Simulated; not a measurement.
# F6MoNa, BLYP: a self-consistent calculation at fixed positions

Program: an electronic-structure code (development build), plane waves with its own PAW datasets. The cell is strained, with displaced atoms. It was generated, and needn't be a real material.

## Input

Lengths are in Å, energies in eV and positions fractional. Keys for the starting density, mixing and convergence are left out.

```yaml
crystal:
  lattice:
    - [0.00679, 4.087713, 4.109619]
    - [4.145524, -0.033475, 4.149885]
    - [4.013746, 3.996202, 0.098302]
  atoms:
    - { symbol: F, position: [0.807577, 0.207892, 0.184844] }
    - { symbol: F, position: [0.221367, 0.785041, 0.203439] }
    - { symbol: F, position: [0.20807, 0.795219, 0.777492] }
    - { symbol: F, position: [0.756472, 0.247366, 0.796197] }
    - { symbol: F, position: [0.200154, 0.189744, 0.801087] }
    - { symbol: F, position: [0.782627, 0.808224, 0.199555] }
    - { symbol: Mo, position: [0.000827, 0.985932, 0.014811] }
    - { symbol: Na, position: [0.489724, 0.475046, 0.543705] }
kpoints:
  mp_grid: { grid: [4, 4, 4], shift: [0.0, 0.0, 0.0] }
magnetization:
  spin_polarized: false
scf:
  occupations: { method: fermi_dirac, width: 0.0204 }
  lower_state_search: "off"
hamiltonian:
  pseudopotentials: { kind: paw }
  xc: blyp
basis:
  ecutwfc: 420
```

## Result

- Free energy: -11321.2375 eV per cell, -1415.1547 eV per atom (its zero depends on the PAW datasets)
- Energy extrapolated to zero smearing: -11321.2268 eV per cell
- Valence electrons: 65
- k-points at the start of the run: 36
- Spin: not polarised

Electrons near each atom are the smooth valence density's integral over a sphere (radii in Å: F 0.96, Mo 1.40, Na 1.40). The spheres may overlap, only waves up to 11 Å⁻¹ are summed, and the values aren't ionic charges.

| Atom | Electrons |
|---|---|
| F 1 | 7.02 |
| F 2 | 6.94 |
| F 3 | 6.87 |
| F 4 | 6.80 |
| F 5 | 6.98 |
| F 6 | 6.98 |
| Mo 7 | 17.57 |
| Na 8 | 8.33 |

Long-wave Fourier components of the smooth valence density, as the integral over the cell of the density times exp(-iG·r), in electrons:

| h k l | d, Å | Re | Im |
|---|---|---|---|
| 0 1 0 | 4.780 | 12.4 | -0.51 |
| 1 1 1 | 4.728 | 13.4 | 0.75 |
| 1 0 0 | 4.718 | 11.3 | -0.44 |
| 0 0 1 | 4.578 | 14.1 | 1.72 |
| 1 1 0 | 4.079 | 31.5 | 0.65 |
| 0 1 1 | 4.073 | 30.9 | -3.22 |
| 1 0 1 | 4.057 | 29.7 | -1.76 |
| 1 2 1 | 2.933 | 6.85 | -1.16 |
| 1 -1 0 | 2.920 | 5.18 | -2.26 |
| 2 1 1 | 2.898 | 5.66 | -1.33 |
| 0 1 -1 | 2.855 | 5.58 | 3.63 |
| 1 0 -1 | 2.834 | 6.16 | 4.49 |
| 1 1 2 | 2.831 | 5.89 | -3.57 |
| 0 2 1 | 2.497 | -3.66 | -0.34 |

This state isn't known to be the ground state.
